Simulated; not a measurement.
# O6Ba2MoV, PBE with spin-orbit coupling: a self-consistent calculation at fixed positions

Program: an electronic-structure code (development build), plane waves with its own PAW datasets. The cell is a known structure type with other elements put in, at an estimated volume. It was generated, and needn't be a real material.

## Input

Lengths are in Å, energies in eV and positions fractional. Keys for the starting density, mixing and convergence are left out.

```yaml
crystal:
  lattice:
    - [0.0, 4.045732, 4.045732]
    - [4.045732, 0.0, 4.045732]
    - [4.045732, 4.045732, 0.0]
  atoms:
    - { symbol: O, position: [0.736, 0.264, 0.264] }
    - { symbol: O, position: [0.264, 0.736, 0.264] }
    - { symbol: O, position: [0.264, 0.736, 0.736] }
    - { symbol: O, position: [0.736, 0.264, 0.736] }
    - { symbol: O, position: [0.264, 0.264, 0.736] }
    - { symbol: O, position: [0.736, 0.736, 0.264] }
    - { symbol: Ba, position: [0.25, 0.25, 0.25] }
    - { symbol: Ba, position: [0.75, 0.75, 0.75] }
    - { symbol: Mo, position: [0.5, 0.5, 0.5] }
    - { symbol: V, position: [0.0, 0.0, 0.0] }
kpoints:
  mp_grid: { grid: [4, 4, 4], shift: [0.0, 0.0, 0.0] }
magnetization:
  noncollinear: true
  spin_orbit: true
scf:
  occupations: { method: fermi_dirac, width: 0.1188 }
hamiltonian:
  pseudopotentials: { kind: paw_fr }
  xc: pbe
basis:
  ecutwfc: 420
```

## Result

- Free energy: -23192.6056 eV per cell, -2319.2606 eV per atom (its zero depends on the PAW datasets)
- Energy extrapolated to zero smearing: -23192.4971 eV per cell
- Valence electrons: 83
- k-points at the start of the run: 8
- Spin: spinor wavefunctions, with every site's spin moment under 0.01 μB

Electrons near each atom are the smooth valence density's integral over a sphere (radii in Å: O 0.95, Ba 1.40, Mo 1.40, V 1.40). The spheres may overlap, only waves up to 11 Å⁻¹ are summed, and the values aren't ionic charges.

| Atom | Electrons |
|---|---|
| O 1 | 5.73 |
| O 2 | 5.73 |
| O 3 | 5.73 |
| O 4 | 5.73 |
| O 5 | 5.73 |
| O 6 | 5.73 |
| Ba 7 | 7.42 |
| Ba 8 | 7.42 |
| Mo 9 | 13.99 |
| V 10 | 12.19 |

Long-wave Fourier components of the smooth valence density, as its integral over the cell times exp(-iG·r), in electrons:

| h k l | d, Å | Re | Im |
|---|---|---|---|
| 0 0 1 | 4.672 | -2.87 | 0.00 |
| 0 1 0 | 4.672 | -2.87 | 0.00 |
| 1 0 0 | 4.672 | -2.87 | 0.00 |
| 1 1 1 | 4.672 | -2.87 | 0.00 |
| 0 1 1 | 4.046 | 19.3 | 0.00 |
| 1 0 1 | 4.046 | 19.3 | 0.00 |
| 1 1 0 | 4.046 | 19.3 | 0.00 |
| 0 1 -1 | 2.861 | 13.0 | 0.00 |
| 1 0 -1 | 2.861 | 13.0 | 0.00 |
| 1 1 2 | 2.861 | 13.0 | 0.00 |
| 1 2 1 | 2.861 | 13.0 | 0.00 |
| 1 -1 0 | 2.861 | 13.0 | 0.00 |
| 2 1 1 | 2.861 | 13.0 | 0.00 |
| 0 1 2 | 2.440 | 1.73 | 0.00 |

A later search on this cell and these settings reached a state 35 meV per atom lower, so the state above isn't the ground state.
